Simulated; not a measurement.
# OCH4, revPBE0: a self-consistent calculation at fixed positions

Program: an electronic-structure code (development build), plane waves with its own PAW datasets. The system is an isolated atom, molecule or cluster in a periodic box.

## Input

Lengths are in Å, energies in eV and positions fractional. Keys for the starting density, mixing and convergence are left out.

```yaml
crystal:
  lattice:
    - [10.481121, 0.0, 0.0]
    - [0.0, 11.057469, 0.0]
    - [0.0, 0.0, 10.770623]
  atoms:
    - { symbol: O, position: [0.472056857, 0.528584475, 0.591204882] }
    - { symbol: C, position: [0.504675369, 0.455088063, 0.487142009] }
    - { symbol: H, position: [0.530348922, 0.601809578, 0.576286526] }
    - { symbol: H, position: [0.579913422, 0.398190422, 0.506203618] }
    - { symbol: H, position: [0.420086578, 0.405514499, 0.461285669] }
    - { symbol: H, position: [0.529238398, 0.510789323, 0.408795118] }
kpoints:
  mp_grid: { grid: [1, 1, 1], shift: [0, 0, 0] }
magnetization:
  spin_polarized: false
scf:
  occupations: { method: gaussian, width: 0.0267 }
hamiltonian:
  pseudopotentials: { kind: paw }
  xc: revpbe0
basis:
  ecutwfc: 420
```

## Result

- Free energy: -883.9036 eV per cell, -147.3173 eV per atom (its zero depends on the PAW datasets)
- Valence electrons: 14
- k-points at the start of the run: 1
- Spin: not polarised

Electrons near each atom are the smooth valence density's integral over a sphere (radii in Å: O 0.95, C 1.06, H 0.66). The spheres may overlap, only waves up to 11 Å⁻¹ are summed, and the values aren't ionic charges.

| Atom | Electrons |
|---|---|
| O 1 | 5.92 |
| C 2 | 4.86 |
| H 3 | 0.93 |
| H 4 | 0.98 |
| H 5 | 0.91 |
| H 6 | 0.92 |

Long-wave Fourier components of the smooth valence density, as its integral over the cell times exp(-iG·r), in electrons:

| h k l | d, Å | Re | Im |
|---|---|---|---|
| 0 1 0 | 11.057 | -12.8 | -0.54 |
| 0 0 1 | 10.771 | -12.2 | 2.71 |
| 1 0 0 | 10.481 | -13.2 | -0.69 |
| 0 1 1 | 7.715 | 10.2 | -1.86 |
| 0 1 -1 | 7.715 | 12.1 | 3.29 |
| 1 1 0 | 7.607 | 12.3 | 1.10 |
| 1 -1 0 | 7.607 | 11.9 | 0.27 |
| 1 0 1 | 7.511 | 12.0 | -2.08 |
| 1 0 -1 | 7.511 | 11.0 | 3.13 |
| 1 1 1 | 6.213 | -10.3 | 1.50 |
| 1 1 -1 | 6.213 | -11.1 | -3.73 |
| 1 -1 1 | 6.213 | -11.8 | 2.39 |
| 1 -1 -1 | 6.213 | -8.96 | -2.27 |
| 0 2 0 | 5.529 | 9.86 | 0.64 |

This state isn't known to be the ground state.
